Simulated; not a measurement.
# I4F4O8, a composed functional: a self-consistent calculation at fixed positions

Program: an electronic-structure code (development build), plane waves with its own PAW datasets. The cell is strained, with displaced atoms. It was generated, and needn't be a real material. It carries a charge of -1 e.

## Input

Lengths are in Å, energies in eV and positions fractional. Keys for the starting density, mixing and convergence are left out.

```yaml
crystal:
  lattice:
    - [5.51088, -0.001588, 0.011772]
    - [-0.001654, 5.741433, 0.003293]
    - [0.016634, 0.004468, 7.78519]
  atoms:
    - { symbol: I, position: [0.210836, 0.579651, 0.160958] }
    - { symbol: I, position: [0.299341, 0.391251, 0.668722] }
    - { symbol: I, position: [0.707525, 0.919902, 0.853048] }
    - { symbol: I, position: [0.798491, 0.102874, 0.318967] }
    - { symbol: F, position: [0.374209, 0.344786, 0.085626] }
    - { symbol: F, position: [0.145567, 0.65239, 0.613084] }
    - { symbol: F, position: [0.859941, 0.180341, 0.927426] }
    - { symbol: F, position: [0.639197, 0.827343, 0.418375] }
    - { symbol: O, position: [0.939968, 0.458163, 0.24152] }
    - { symbol: O, position: [0.526371, 0.525369, 0.743918] }
    - { symbol: O, position: [0.431833, 0.051951, 0.756911] }
    - { symbol: O, position: [0.056676, 0.926941, 0.235859] }
    - { symbol: O, position: [0.103719, 0.669644, 0.940549] }
    - { symbol: O, position: [0.377355, 0.342729, 0.441521] }
    - { symbol: O, position: [0.616108, 0.853398, 0.061427] }
    - { symbol: O, position: [0.908895, 0.187201, 0.543083] }
kpoints:
  mp_grid: { grid: [3, 3, 3], shift: [0.0, 0.5, 0.0] }
magnetization:
  spin_polarized: false
scf:
  occupations: { method: fermi_dirac }
  lower_state_search: "off"
hamiltonian:
  pseudopotentials: { kind: paw }
  xc: { exchange: { b88: 0.12, slater: 0.88 }, correlation: lda }
total_charge: -1
basis:
  ecutwfc: 420
```

## Result

- Free energy: -37156.1161 eV per cell, -2322.2573 eV per atom (its zero depends on the PAW datasets)
- Energy extrapolated to zero smearing: -37156.0496 eV per cell
- Valence electrons: 145
- k-points at the start of the run: 14
- Spin: not polarised

Electrons near each atom are the smooth valence density's integral over a sphere (radii in Å: I 1.40, F 0.96, O 0.95). The spheres may overlap, only waves up to 11 Å⁻¹ are summed, and the values aren't ionic charges.

| Atom | Electrons |
|---|---|
| I 1 | 16.33 |
| I 2 | 16.97 |
| I 3 | 16.15 |
| I 4 | 15.53 |
| F 5 | 6.86 |
| F 6 | 6.82 |
| F 7 | 6.78 |
| F 8 | 6.69 |
| O 9 | 5.79 |
| O 10 | 6.03 |
| O 11 | 5.71 |
| O 12 | 5.70 |
| O 13 | 5.63 |
| O 14 | 5.69 |
| O 15 | 5.78 |
| O 16 | 5.59 |

Long-wave Fourier components of the smooth valence density, as the integral over the cell of the density times exp(-iG·r), in electrons:

| h k l | d, Å | Re | Im |
|---|---|---|---|
| 0 0 1 | 7.785 | 4.74 | -1.25 |
| 0 1 0 | 5.741 | -2.11 | -4.29 |
| 1 0 0 | 5.511 | -0.16 | -1.61 |
| 0 1 1 | 4.623 | 3.87 | 12.5 |
| 0 1 -1 | 4.618 | 1.83 | 14.1 |
| 1 0 1 | 4.507 | 5.01 | -15.5 |
| 1 0 -1 | 4.489 | -3.81 | 20.5 |
| 1 -1 0 | 3.977 | -0.06 | 46.8 |
| 1 1 0 | 3.975 | 0.34 | 48.4 |
| 0 0 2 | 3.893 | -16.2 | -2.23 |
| 1 1 1 | 3.546 | -5.22 | -6.06 |
| 1 -1 1 | 3.545 | -5.41 | 11.5 |
| 1 -1 -1 | 3.538 | -10.6 | -8.93 |
| 1 1 -1 | 3.534 | -3.06 | 15.9 |

This state isn't known to be the ground state.
